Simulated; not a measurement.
# Fe4Al4, PBE: a self-consistent calculation at fixed positions

Program: an electronic-structure code (development build), plane waves with its own PAW datasets. The cell is strained, with displaced atoms. It was generated, and needn't be a real material.

## Input

Lengths are in Å, energies in eV and positions fractional. Keys for the starting density, mixing and convergence are left out.

```yaml
crystal:
  lattice:
    - [2.83444, 0.021603, -2.86037]
    - [0.121351, 5.618069, 0.078145]
    - [2.936414, 0.099748, 2.962344]
  atoms:
    - { symbol: Fe, position: [0.023202, 0.228564, 0.501817] }
    - { symbol: Fe, position: [0.97754, 0.801765, 0.55862] }
    - { symbol: Fe, position: [0.619252, 0.274293, 0.97978] }
    - { symbol: Fe, position: [0.530301, 0.744518, 0.95017] }
    - { symbol: Al, position: [0.975339, 0.984648, 0.075088] }
    - { symbol: Al, position: [0.013376, 0.477982, 0.078796] }
    - { symbol: Al, position: [0.480425, 0.962383, 0.501754] }
    - { symbol: Al, position: [0.476661, 0.560844, 0.55456] }
kpoints:
  mp_grid: { grid: [5, 3, 4], shift: [0.0, 0.0, 0.0] }
magnetization:
  spin_polarized: false
scf:
  occupations: { method: fermi_dirac }
  lower_state_search: "off"
hamiltonian:
  pseudopotentials: { kind: paw }
  xc: pbe
basis:
  ecutwfc: 420
```

## Result

- Free energy: -20069.1614 eV per cell, -2508.6452 eV per atom (its zero depends on the PAW datasets)
- Energy extrapolated to zero smearing: -20068.9874 eV per cell
- Valence electrons: 76
- k-points at the start of the run: 31
- Spin: not polarised

Electrons near each atom are the smooth valence density's integral over a sphere (radii in Å: Fe 1.40, Al 1.40). The spheres may overlap, only waves up to 11 Å⁻¹ are summed, and the values aren't ionic charges.

| Atom | Electrons |
|---|---|
| Fe 1 | 16.13 |
| Fe 2 | 16.53 |
| Fe 3 | 16.16 |
| Fe 4 | 16.47 |
| Al 5 | 3.07 |
| Al 6 | 3.01 |
| Al 7 | 3.19 |
| Al 8 | 3.12 |

Long-wave Fourier components of the smooth valence density, as its integral over the cell times exp(-iG·r), in electrons:

| h k l | d, Å | Re | Im |
|---|---|---|---|
| 0 1 0 | 5.613 | 3.97 | 0.66 |
| 0 0 1 | 4.167 | -0.09 | 10.0 |
| 1 0 0 | 4.027 | 3.49 | 11.3 |
| 0 1 1 | 3.427 | -14.3 | 1.13 |
| 1 1 0 | 3.289 | 9.77 | -5.08 |
| 0 1 -1 | 3.270 | -1.14 | -0.43 |
| 1 -1 0 | 3.255 | 4.60 | 3.36 |
| 1 0 -1 | 2.909 | -36.4 | 11.2 |
| 1 0 1 | 2.882 | -40.5 | 8.98 |
| 0 2 0 | 2.806 | -39.6 | 6.51 |
| 1 -1 -1 | 2.611 | -12.1 | -2.08 |
| 1 1 1 | 2.609 | 3.87 | -1.06 |
| 1 1 -1 | 2.556 | 6.04 | -3.70 |
| 1 -1 1 | 2.521 | -9.56 | 1.47 |

This state isn't known to be the ground state.
